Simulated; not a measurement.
# Ge8Na4Pt4, PBE: a self-consistent calculation at fixed positions

Program: an electronic-structure code (development build), plane waves with its own PAW datasets. The cell is a known structure type with other elements put in, at an estimated volume. It was generated, and needn't be a real material.

## Input

Lengths are in Å, energies in eV and positions fractional. Keys for the starting density, mixing and convergence are left out.

```yaml
crystal:
  lattice:
    - [0.0, 0.0, 8.44999]
    - [4.181927, 0.0, 0.0]
    - [2.090964, 7.908982, -4.224995]
  atoms:
    - { symbol: Ge, position: [0.638, 0.205, 0.59] }
    - { symbol: Ge, position: [0.048, 0.795, 0.41] }
    - { symbol: Ge, position: [0.362, 0.795, 0.41] }
    - { symbol: Ge, position: [0.952, 0.205, 0.59] }
    - { symbol: Ge, position: [0.074, 0.426, 0.148] }
    - { symbol: Ge, position: [0.926, 0.574, 0.852] }
    - { symbol: Na, position: [0.702, 0.798, 0.404] }
    - { symbol: Na, position: [0.298, 0.202, 0.596] }
    - { symbol: Na, position: [0.266, 0.0, 0.0] }
    - { symbol: Na, position: [0.734, 0.0, 0.0] }
    - { symbol: Pt, position: [0.38, 0.355, 0.29] }
    - { symbol: Pt, position: [0.09, 0.645, 0.71] }
    - { symbol: Pt, position: [0.62, 0.645, 0.71] }
    - { symbol: Pt, position: [0.91, 0.355, 0.29] }
    - { symbol: Ge, position: [0.574, 0.426, 0.148] }
    - { symbol: Ge, position: [0.426, 0.574, 0.852] }
kpoints:
  mp_grid: { grid: [3, 5, 3], shift: [0.0, 0.0, 0.5] }
magnetization:
  spin_polarized: false
scf:
  occupations: { method: cold, width: 0.0469 }
  lower_state_search: "off"
hamiltonian:
  pseudopotentials: { kind: paw }
  xc: pbe
basis:
  ecutwfc: 420
```

## Result

- Free energy: -90400.3699 eV per cell, -5650.0231 eV per atom (its zero depends on the PAW datasets)
- Energy extrapolated to zero smearing: -90400.3700 eV per cell
- Valence electrons: 220
- k-points at the start of the run: 16
- Spin: not polarised

Electrons near each atom are the smooth valence density's integral over a sphere (radii in Å: Ge 1.40, Na 1.40, Pt 1.40). The spheres may overlap, only waves up to 11 Å⁻¹ are summed, and the values aren't ionic charges.

| Atom | Electrons |
|---|---|
| Ge 1 | 13.33 |
| Ge 2 | 13.33 |
| Ge 3 | 13.33 |
| Ge 4 | 13.33 |
| Ge 5 | 13.50 |
| Ge 6 | 13.50 |
| Na 7 | 8.46 |
| Na 8 | 8.46 |
| Na 9 | 8.36 |
| Na 10 | 8.36 |
| Pt 11 | 17.41 |
| Pt 12 | 17.41 |
| Pt 13 | 17.41 |
| Pt 14 | 17.41 |
| Ge 15 | 13.13 |
| Ge 16 | 13.13 |

Long-wave Fourier components of the smooth valence density, as its integral over the cell times exp(-iG·r), in electrons:

| h k l | d, Å | Re | Im |
|---|---|---|---|
| 0 0 1 | 7.909 | -26.4 | 0.00 |
| 1 0 0 | 7.453 | 5.10 | 0.00 |
| 1 0 -1 | 7.453 | 5.10 | 0.00 |
| 1 0 1 | 4.473 | -13.6 | 0.00 |
| 1 0 -2 | 4.473 | -13.6 | 0.00 |
| 2 0 -1 | 4.225 | -26.2 | 0.00 |
| 0 1 0 | 4.043 | -41.4 | 0.00 |
| 0 1 1 | 4.043 | -41.4 | 0.00 |
| 0 0 2 | 3.954 | -20.5 | 0.00 |
| 1 1 0 | 3.748 | 3.12 | 0.00 |
| 1 -1 -1 | 3.748 | 3.12 | 0.00 |
| 2 0 0 | 3.727 | 26.4 | 0.00 |
| 2 0 -2 | 3.727 | 26.4 | 0.00 |
| 1 1 -1 | 3.387 | -8.02 | 0.00 |

This state isn't known to be the ground state.
